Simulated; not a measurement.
# S4CdGa2, a composed functional: a self-consistent calculation at fixed positions

Program: an electronic-structure code (development build), plane waves with its own PAW datasets. The cell is a known structure type with other elements put in, at an estimated volume. It was generated, and needn't be a real material.

## Input

Lengths are in Å, energies in eV and positions fractional. Keys for the starting density, mixing and convergence are left out.

```yaml
crystal:
  lattice:
    - [0.0, 5.536989, 0.0]
    - [5.536989, 0.0, 0.0]
    - [2.768495, 2.768495, -5.248238]
  atoms:
    - { symbol: S, position: [0.382, 0.361, 0.766] }
    - { symbol: S, position: [0.639, 0.148, 0.234] }
    - { symbol: S, position: [0.852, 0.873, 0.766] }
    - { symbol: S, position: [0.127, 0.618, 0.234] }
    - { symbol: Cd, position: [0.25, 0.75, 0.5] }
    - { symbol: Ga, position: [0.75, 0.25, 0.5] }
    - { symbol: Ga, position: [0.0, 0.0, 0.0] }
kpoints:
  mp_grid: { grid: [4, 4, 4], shift: [0.0, 0.0, 0.0] }
magnetization:
  spin_polarized: false
scf:
  occupations: { method: fermi_dirac }
  lower_state_search: "off"
hamiltonian:
  pseudopotentials: { kind: paw }
  xc: { exchange: rpw86, correlation: lyp }
basis:
  ecutwfc: 420
```

## Result

- Free energy: -19600.4051 eV per cell, -2800.0579 eV per atom (its zero depends on the PAW datasets)
- Energy extrapolated to zero smearing: -19600.4051 eV per cell
- Valence electrons: 70
- k-points at the start of the run: 14
- Spin: not polarised

Electrons near each atom are the smooth valence density's integral over a sphere (radii in Å: S 1.32, Cd 1.40, Ga 1.40). The spheres may overlap, only waves up to 11 Å⁻¹ are summed, and the values aren't ionic charges.

| Atom | Electrons |
|---|---|
| S 1 | 5.38 |
| S 2 | 5.38 |
| S 3 | 5.38 |
| S 4 | 5.38 |
| Cd 5 | 18.89 |
| Ga 6 | 12.20 |
| Ga 7 | 12.19 |

Long-wave Fourier components of the smooth valence density, as its integral over the cell times exp(-iG·r), in electrons:

| h k l | d, Å | Re | Im |
|---|---|---|---|
| 0 0 1 | 5.248 | -15.3 | 0.00 |
| 0 1 0 | 4.897 | 10.5 | 5.11 |
| 0 1 1 | 4.897 | 10.5 | -5.11 |
| 1 0 0 | 4.897 | 10.5 | -5.11 |
| 1 0 1 | 4.897 | 10.5 | 5.11 |
| 1 -1 0 | 3.915 | -15.5 | 0.00 |
| 1 1 1 | 3.915 | -15.5 | 0.00 |
| 1 -1 1 | 3.138 | 32.4 | 11.4 |
| 1 -1 -1 | 3.138 | 32.4 | -11.4 |
| 1 1 0 | 3.138 | 32.4 | 11.4 |
| 1 1 2 | 3.138 | 32.4 | -11.4 |
| 0 1 2 | 2.958 | 8.98 | 4.96 |
| 0 1 -1 | 2.958 | 8.98 | -4.96 |
| 1 0 2 | 2.958 | 8.98 | -4.96 |

This state isn't known to be the ground state.
